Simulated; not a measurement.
# Cl15Tl4Pd2Hg4, r2SCAN: a self-consistent calculation at fixed positions

Program: an electronic-structure code (development build), plane waves with its own PAW datasets. The cell is a crystal's, with a point defect. It was generated, and needn't be a real material.

## Input

Lengths are in Å, energies in eV and positions fractional. Keys for the starting density, mixing and convergence are left out.

```yaml
crystal:
  lattice:
    - [5.730721, 10.15968, -0.15785]
    - [5.651276, -3.341855, 0.00612]
    - [-2.412564, -3.277722, -9.112355]
  atoms:
    - { symbol: Cl, position: [0.796343, 0.729467, 0.696387] }
    - { symbol: Cl, position: [0.303915, 0.228774, 0.687192] }
    - { symbol: Cl, position: [0.699239, 0.787759, 0.302707] }
    - { symbol: Cl, position: [0.193973, 0.285391, 0.300462] }
    - { symbol: Tl, position: [0.113103, 0.513241, 0.832235] }
    - { symbol: Tl, position: [0.616715, 0.014164, 0.833144] }
    - { symbol: Tl, position: [0.374089, 0.968491, 0.164147] }
    - { symbol: Tl, position: [0.877749, 0.459648, 0.181577] }
    - { symbol: Pd, position: [0.993701, 0.984383, 0.989643] }
    - { symbol: Pd, position: [0.498402, 0.51114, 0.989111] }
    - { symbol: Cl, position: [0.913134, 0.24346, 0.475565] }
    - { symbol: Cl, position: [0.423029, 0.746651, 0.495854] }
    - { symbol: Cl, position: [0.562851, 0.237182, 0.499092] }
    - { symbol: Hg, position: [0.863095, 0.994565, 0.594394] }
    - { symbol: Hg, position: [0.355872, 0.488052, 0.599856] }
    - { symbol: Hg, position: [0.624973, 0.5061, 0.385545] }
    - { symbol: Hg, position: [0.136308, 0.001408, 0.40372] }
    - { symbol: Cl, position: [0.889968, 0.274841, 0.877032] }
    - { symbol: Cl, position: [0.389674, 0.756102, 0.885931] }
    - { symbol: Cl, position: [0.379151, 0.483383, 0.125939] }
    - { symbol: Cl, position: [0.873691, 0.978077, 0.139077] }
    - { symbol: Cl, position: [0.616865, 0.232481, 0.127229] }
    - { symbol: Cl, position: [0.123449, 0.730072, 0.125146] }
    - { symbol: Cl, position: [0.128865, 0.987259, 0.886245] }
    - { symbol: Cl, position: [0.625711, 0.531758, 0.852407] }
kpoints:
  mp_grid: { grid: [2, 3, 2], shift: [0.5, 0.5, 0.0] }
magnetization:
  spin_polarized: false
scf:
  occupations: { method: methfessel_paxton, width: 0.0575 }
  lower_state_search: "off"
hamiltonian:
  pseudopotentials: { kind: paw }
  xc: r2scan
total_charge: 1
basis:
  ecutwfc: 500
```

## Result

- Free energy: -131394.6359 eV per cell, -5255.7854 eV per atom (its zero depends on the PAW datasets)
- Energy extrapolated to zero smearing: -131394.6361 eV per cell
- Valence electrons: 272
- k-points at the start of the run: 6
- Spin: not polarised

Electrons near each atom are the smooth valence density's integral over a sphere (radii in Å: Cl 1.28, Tl 1.40, Pd 1.40, Hg 1.40). The spheres may overlap, only waves up to 11 Å⁻¹ are summed, and the values aren't ionic charges.

| Atom | Electrons |
|---|---|
| Cl 1 | 6.20 |
| Cl 2 | 6.36 |
| Cl 3 | 6.20 |
| Cl 4 | 6.17 |
| Tl 5 | 11.09 |
| Tl 6 | 11.09 |
| Tl 7 | 11.11 |
| Tl 8 | 11.09 |
| Pd 9 | 17.34 |
| Pd 10 | 17.45 |
| Cl 11 | 6.25 |
| Cl 12 | 6.21 |
| Cl 13 | 6.18 |
| Hg 14 | 18.59 |
| Hg 15 | 18.75 |
| Hg 16 | 18.49 |
| Hg 17 | 18.32 |
| Cl 18 | 6.19 |
| Cl 19 | 6.37 |
| Cl 20 | 6.23 |
| Cl 21 | 6.16 |
| Cl 22 | 6.19 |
| Cl 23 | 6.18 |
| Cl 24 | 6.30 |
| Cl 25 | 6.19 |

Long-wave Fourier components of the smooth valence density, as its integral over the cell times exp(-iG·r), in electrons:

| h k l | d, Å | Re | Im |
|---|---|---|---|
| 1 0 0 | 10.721 | -6.98 | 2.12 |
| 0 0 1 | 9.166 | 4.78 | -1.67 |
| 1 0 -1 | 8.912 | 3.76 | -2.17 |
| 0 1 0 | 6.554 | 0.10 | -2.42 |
| 1 0 1 | 5.912 | 5.56 | -2.30 |
| 2 0 -1 | 5.710 | 53.1 | -7.16 |
| 1 -1 0 | 5.695 | 56.4 | 8.97 |
| 1 1 0 | 5.495 | 60.8 | -2.79 |
| 0 1 -1 | 5.474 | 0.74 | 10.3 |
| 2 0 0 | 5.361 | 19.2 | 6.32 |
| 1 1 -1 | 5.330 | 41.2 | 5.34 |
| 1 -1 -1 | 5.232 | 15.9 | -7.79 |
| 0 1 1 | 5.200 | -2.86 | 9.63 |
| 1 0 -2 | 4.982 | -0.33 | -4.70 |

This state isn't known to be the ground state.
